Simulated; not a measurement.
# C4O5H4, PBE: a self-consistent calculation at fixed positions

Program: an electronic-structure code (development build), plane waves with its own PAW datasets. The cell is a slab in vacuum. It was generated, and needn't be a real material.

## Input

Lengths are in Å, energies in eV and positions fractional. Keys for the starting density, mixing and convergence are left out.

```yaml
crystal:
  lattice:
    - [5.094491, 0.0, 0.0]
    - [-1.191169, -7.951648, 0.0]
    - [0.0, 0.0, 19.39847133]
  atoms:
    - { symbol: C, position: [0.03816, 0.337582, 0.45790284] }
    - { symbol: O, position: [0.132177, 0.79872, 0.50448001] }
    - { symbol: C, position: [0.306829, 0.898355, 0.49987193] }
    - { symbol: O, position: [0.718038, 0.034576, 0.54273711] }
    - { symbol: O, position: [0.21776, 0.25395, 0.56038421] }
    - { symbol: C, position: [0.271437, 0.370919, 0.5085355] }
    - { symbol: O, position: [0.440099, 0.460693, 0.50533579] }
    - { symbol: O, position: [0.358518, 0.008991, 0.4493896] }
    - { symbol: C, position: [0.508437, 0.919955, 0.55509672] }
    - { symbol: H, position: [0.909873, 0.783232, 0.45057038] }
    - { symbol: H, position: [0.667041, 0.485854, 0.56182114] }
    - { symbol: H, position: [0.881252, 0.24709, 0.46351114] }
    - { symbol: H, position: [0.342954, 0.519231, 0.43817886] }
kpoints:
  mp_grid: { grid: [4, 3, 1], shift: [0.0, 0.0, 0.0] }
magnetization:
  spin_polarized: false
scf:
  occupations: { method: methfessel_paxton, width: 0.0273 }
  lower_state_search: "off"
hamiltonian:
  pseudopotentials: { kind: paw }
  xc: pbe
efield:
  axis: 3
  dipole_correction: true
basis:
  ecutwfc: 420
```

## Result

- Free energy: -3881.2977 eV per cell, -298.5614 eV per atom (its zero depends on the PAW datasets)
- Energy extrapolated to zero smearing: -3881.2979 eV per cell
- Valence electrons: 50
- k-points at the start of the run: 7
- Spin: not polarised

Electrons near each atom are the smooth valence density's integral over a sphere (radii in Å: C 1.06, O 0.95, H 0.66). The spheres may overlap, only waves up to 11 Å⁻¹ are summed, and the values aren't ionic charges.

| Atom | Electrons |
|---|---|
| C 1 | 3.86 |
| O 2 | 6.13 |
| C 3 | 6.14 |
| O 4 | 5.65 |
| O 5 | 5.66 |
| C 6 | 6.34 |
| O 7 | 6.31 |
| O 8 | 5.76 |
| C 9 | 4.30 |
| H 10 | 0.41 |
| H 11 | 0.40 |
| H 12 | 0.96 |
| H 13 | 0.45 |

Long-wave Fourier components of the smooth valence density, as its integral over the cell times exp(-iG·r), in electrons:

| h k l | d, Å | Re | Im |
|---|---|---|---|
| 0 0 1 | 19.398 | -47.9 | 2.29 |
| 0 0 2 | 9.699 | 41.9 | -4.18 |
| 0 1 0 | 7.952 | 7.62 | -5.36 |
| 0 1 1 | 7.357 | -5.95 | 5.69 |
| 0 1 -1 | 7.357 | -8.19 | 3.96 |
| 0 0 3 | 6.466 | -33.3 | 5.37 |
| 0 1 2 | 6.149 | 3.51 | -4.88 |
| 0 1 -2 | 6.149 | 7.51 | -1.76 |
| 1 0 0 | 5.038 | -5.63 | -16.0 |
| 0 1 3 | 5.017 | -0.73 | 3.13 |
| 0 1 -3 | 5.017 | -5.66 | -0.81 |
| 1 0 1 | 4.877 | 4.43 | 14.3 |
| 1 0 -1 | 4.877 | 6.30 | 16.4 |
| 0 0 4 | 4.850 | 23.6 | -5.74 |

This state isn't known to be the ground state.
